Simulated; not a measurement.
# Cu2Er, PBE: a self-consistent calculation at fixed positions

Program: an electronic-structure code (development build), plane waves with its own PAW datasets. The cell is a known structure type with other elements put in, then strained and with its atoms displaced. It was generated, and needn't be a real material.

## Input

Lengths are in Å, energies in eV and positions fractional. Keys for the starting density, mixing and convergence are left out.

```yaml
crystal:
  lattice:
    - [4.283645, -0.021572, -0.053957]
    - [-2.160505, 3.640664, 0.050633]
    - [-0.047265, 0.023926, 3.742819]
  atoms:
    - { symbol: Cu, position: [0.449815, 0.687711, 0.562073] }
    - { symbol: Cu, position: [0.711978, 0.358848, 0.523883] }
    - { symbol: Er, position: [0.035244, 0.023811, 0.973525] }
kpoints:
  mp_grid: { grid: [5, 5, 5], shift: [0.5, 0.5, 0.0] }
magnetization:
  spin_polarized: false
scf:
  occupations: { method: fermi_dirac }
  lower_state_search: "off"
hamiltonian:
  pseudopotentials: { kind: paw }
  xc: pbe
basis:
  ecutwfc: 420
```

## Result

- Free energy: -25336.6524 eV per cell, -8445.5508 eV per atom (its zero depends on the PAW datasets)
- Energy extrapolated to zero smearing: -25336.3674 eV per cell
- Valence electrons: 60
- k-points at the start of the run: 63
- Spin: not polarised

Electrons near each atom are the smooth valence density's integral over a sphere (radii in Å: Cu 1.40, Er 1.40). The spheres may overlap, only waves up to 11 Å⁻¹ are summed, and the values aren't ionic charges.

| Atom | Electrons |
|---|---|
| Cu 1 | 18.68 |
| Cu 2 | 18.63 |
| Er 3 | 20.01 |

Long-wave Fourier components of the smooth valence density, as its integral over the cell times exp(-iG·r), in electrons:

| h k l | d, Å | Re | Im |
|---|---|---|---|
| 0 0 1 | 3.742 | -14.2 | 11.2 |
| 1 -1 0 | 3.705 | 8.01 | 1.99 |
| 1 0 0 | 3.672 | -2.86 | 6.90 |
| 0 1 0 | 3.630 | 0.10 | -0.07 |
| 1 -1 -1 | 2.671 | 23.8 | -4.17 |
| 1 0 -1 | 2.641 | 27.9 | -8.83 |
| 0 1 1 | 2.622 | 23.3 | -4.24 |
| 1 0 1 | 2.601 | 27.8 | -15.2 |
| 1 -1 1 | 2.596 | 16.7 | -1.37 |
| 0 1 -1 | 2.589 | 28.8 | -2.04 |
| 2 -1 0 | 2.141 | 24.4 | -19.5 |
| 1 -2 0 | 2.116 | 33.3 | -4.05 |
| 1 1 0 | 2.098 | 28.3 | -17.9 |
| 2 -1 -1 | 1.879 | -8.15 | 7.23 |

This state isn't known to be the ground state.
